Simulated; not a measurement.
# Br4Cu4Se4Hg4, PBE: a self-consistent calculation at fixed positions

Program: an electronic-structure code (development build), plane waves with its own PAW datasets. The cell matches entry 1534975 of the Crystallography Open Database, at 0.999 times its volume per atom.

## Input

Lengths are in Å, energies in eV and positions fractional. Keys for the starting density, mixing and convergence are left out.

```yaml
crystal:
  lattice:
    - [10.196047, 0.0, 0.0]
    - [0.0, 4.309906, 0.0]
    - [0.0, 0.0, 9.251505]
  atoms:
    - { symbol: Br, position: [0.25, 0.0, 0.4623] }
    - { symbol: Br, position: [0.75, 0.0, 0.5377] }
    - { symbol: Cu, position: [0.0925, 0.0, 0.2163] }
    - { symbol: Cu, position: [0.4075, 0.0, 0.2163] }
    - { symbol: Cu, position: [0.5925, 0.0, 0.7837] }
    - { symbol: Cu, position: [0.9075, 0.0, 0.7837] }
    - { symbol: Br, position: [0.25, 0.0, 0.0188] }
    - { symbol: Br, position: [0.75, 0.0, 0.9812] }
    - { symbol: Se, position: [0.0078, 0.5, 0.7659] }
    - { symbol: Se, position: [0.4922, 0.5, 0.7659] }
    - { symbol: Se, position: [0.5078, 0.5, 0.2341] }
    - { symbol: Se, position: [0.9922, 0.5, 0.2341] }
    - { symbol: Hg, position: [0.25, 0.5, 0.78217] }
    - { symbol: Hg, position: [0.75, 0.5, 0.21783] }
    - { symbol: Hg, position: [0.0, 0.5, 0.5] }
    - { symbol: Hg, position: [0.5, 0.5, 0.5] }
kpoints:
  mp_grid: { grid: [2, 4, 2], shift: [0.0, 0.0, 0.0] }
magnetization:
  spin_polarized: false
scf:
  occupations: { method: fermi_dirac }
  lower_state_search: "off"
hamiltonian:
  pseudopotentials: { kind: paw }
  xc: pbe
basis:
  ecutwfc: 420
```

## Result

- Free energy: -114767.6011 eV per cell, -7172.9751 eV per atom (its zero depends on the PAW datasets)
- Energy extrapolated to zero smearing: -114767.5979 eV per cell
- Valence electrons: 248
- k-points at the start of the run: 12
- Spin: not polarised

Electrons near each atom are the smooth valence density's integral over a sphere (radii in Å: Br 1.40, Cu 1.40, Se 1.40, Hg 1.40). The spheres may overlap, only waves up to 11 Å⁻¹ are summed, and the values aren't ionic charges.

| Atom | Electrons |
|---|---|
| Br 1 | 6.01 |
| Br 2 | 6.01 |
| Cu 3 | 18.49 |
| Cu 4 | 18.49 |
| Cu 5 | 18.49 |
| Cu 6 | 18.49 |
| Br 7 | 6.14 |
| Br 8 | 6.14 |
| Se 9 | 15.21 |
| Se 10 | 15.21 |
| Se 11 | 15.21 |
| Se 12 | 15.21 |
| Hg 13 | 18.62 |
| Hg 14 | 18.62 |
| Hg 15 | 18.61 |
| Hg 16 | 18.61 |

Long-wave Fourier components of the smooth valence density, as its integral over the cell times exp(-iG·r), in electrons:

| h k l | d, Å | Re | Im |
|---|---|---|---|
| 0 0 1 | 9.252 | -8.39 | 0.00 |
| 1 0 1 | 6.851 | -4.48 | 0.00 |
| 1 0 -1 | 6.851 | 4.48 | 0.00 |
| 2 0 0 | 5.098 | 61.2 | 0.00 |
| 0 0 2 | 4.626 | -92.7 | 0.00 |
| 2 0 1 | 4.465 | -27.4 | 0.00 |
| 2 0 -1 | 4.465 | -27.4 | 0.00 |
| 0 1 0 | 4.310 | -30.1 | 0.00 |
| 1 0 2 | 4.213 | -0.18 | 0.00 |
| 1 0 -2 | 4.213 | 0.18 | 0.00 |
| 0 1 1 | 3.907 | 32.5 | 0.00 |
| 0 1 -1 | 3.907 | 32.5 | 0.00 |
| 1 1 1 | 3.648 | -66.8 | 0.00 |
| 1 1 -1 | 3.648 | 66.8 | 0.00 |

This state isn't known to be the ground state.
